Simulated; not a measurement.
# As8Sr6, r2SCAN: a self-consistent calculation at fixed positions

Program: an electronic-structure code (development build), plane waves with its own PAW datasets. The cell is strained, with displaced atoms. It was generated, and needn't be a real material.

## Input

Lengths are in Å, energies in eV and positions fractional. Keys for the starting density, mixing and convergence are left out.

```yaml
crystal:
  lattice:
    - [-7.480832, -0.008415, 3.01204]
    - [-0.008257, 0.00344, 6.003554]
    - [0.00809, 8.992715, 3.006931]
  atoms:
    - { symbol: As, position: [0.79163, 0.86192, 0.976693] }
    - { symbol: As, position: [0.162762, 0.668102, 0.997308] }
    - { symbol: As, position: [0.67431, 0.933584, 0.495553] }
    - { symbol: As, position: [0.341982, 0.076294, 0.498767] }
    - { symbol: As, position: [0.331791, 0.394402, 0.834625] }
    - { symbol: As, position: [0.68795, 0.521774, 0.1596] }
    - { symbol: As, position: [0.187761, 0.958242, 0.343109] }
    - { symbol: As, position: [0.829953, 0.4816, 0.669231] }
    - { symbol: Sr, position: [0.997744, 0.226217, 0.99525] }
    - { symbol: Sr, position: [0.4893, 0.491818, 0.499172] }
    - { symbol: Sr, position: [0.498294, 0.126801, 0.159293] }
    - { symbol: Sr, position: [0.518593, 0.810056, 0.840192] }
    - { symbol: Sr, position: [0.004117, 0.892046, 0.65047] }
    - { symbol: Sr, position: [0.980206, 0.580041, 0.329734] }
kpoints:
  mp_grid: { grid: [3, 4, 2], shift: [0.5, 0.0, 0.0] }
magnetization:
  spin_polarized: false
scf:
  occupations: { method: gaussian, width: 0.2551 }
  lower_state_search: "off"
hamiltonian:
  pseudopotentials: { kind: paw }
  xc: r2scan
basis:
  ecutwfc: 500
```

## Result

- Free energy: -60262.6449 eV per cell, -4304.4746 eV per atom (its zero depends on the PAW datasets)
- Energy extrapolated to zero smearing: -60262.6419 eV per cell
- Valence electrons: 180
- k-points at the start of the run: 14
- Spin: not polarised

Electrons near each atom are the smooth valence density's integral over a sphere (radii in Å: As 1.40, Sr 1.40). The spheres may overlap, only waves up to 11 Å⁻¹ are summed, and the values aren't ionic charges.

| Atom | Electrons |
|---|---|
| As 1 | 14.07 |
| As 2 | 14.02 |
| As 3 | 14.11 |
| As 4 | 14.15 |
| As 5 | 14.07 |
| As 6 | 14.09 |
| As 7 | 14.16 |
| As 8 | 14.07 |
| Sr 9 | 8.03 |
| Sr 10 | 8.04 |
| Sr 11 | 8.04 |
| Sr 12 | 8.06 |
| Sr 13 | 8.03 |
| Sr 14 | 7.99 |

Long-wave Fourier components of the smooth valence density, as the integral over the cell of the density times exp(-iG·r), in electrons:

| h k l | d, Å | Re | Im |
|---|---|---|---|
| 0 0 1 | 8.991 | 0.07 | 2.34 |
| 1 0 0 | 7.477 | -3.26 | 3.66 |
| 1 0 -1 | 5.756 | 11.9 | 2.61 |
| 1 0 1 | 5.741 | 9.14 | 4.01 |
| 1 1 1 | 5.326 | -4.45 | 15.0 |
| 1 1 0 | 5.326 | -19.4 | 0.97 |
| 0 1 1 | 5.320 | -21.6 | -3.77 |
| 0 1 0 | 5.314 | 2.56 | 18.3 |
| 0 0 2 | 4.495 | 28.2 | 5.05 |
| 1 1 2 | 4.083 | -23.3 | 18.6 |
| 0 1 2 | 4.083 | 20.7 | 25.9 |
| 1 1 -1 | 4.083 | 20.6 | 22.5 |
| 0 1 -1 | 4.074 | -22.0 | 17.8 |
| 1 0 -2 | 3.857 | -35.2 | 1.07 |

This state isn't known to be the ground state.
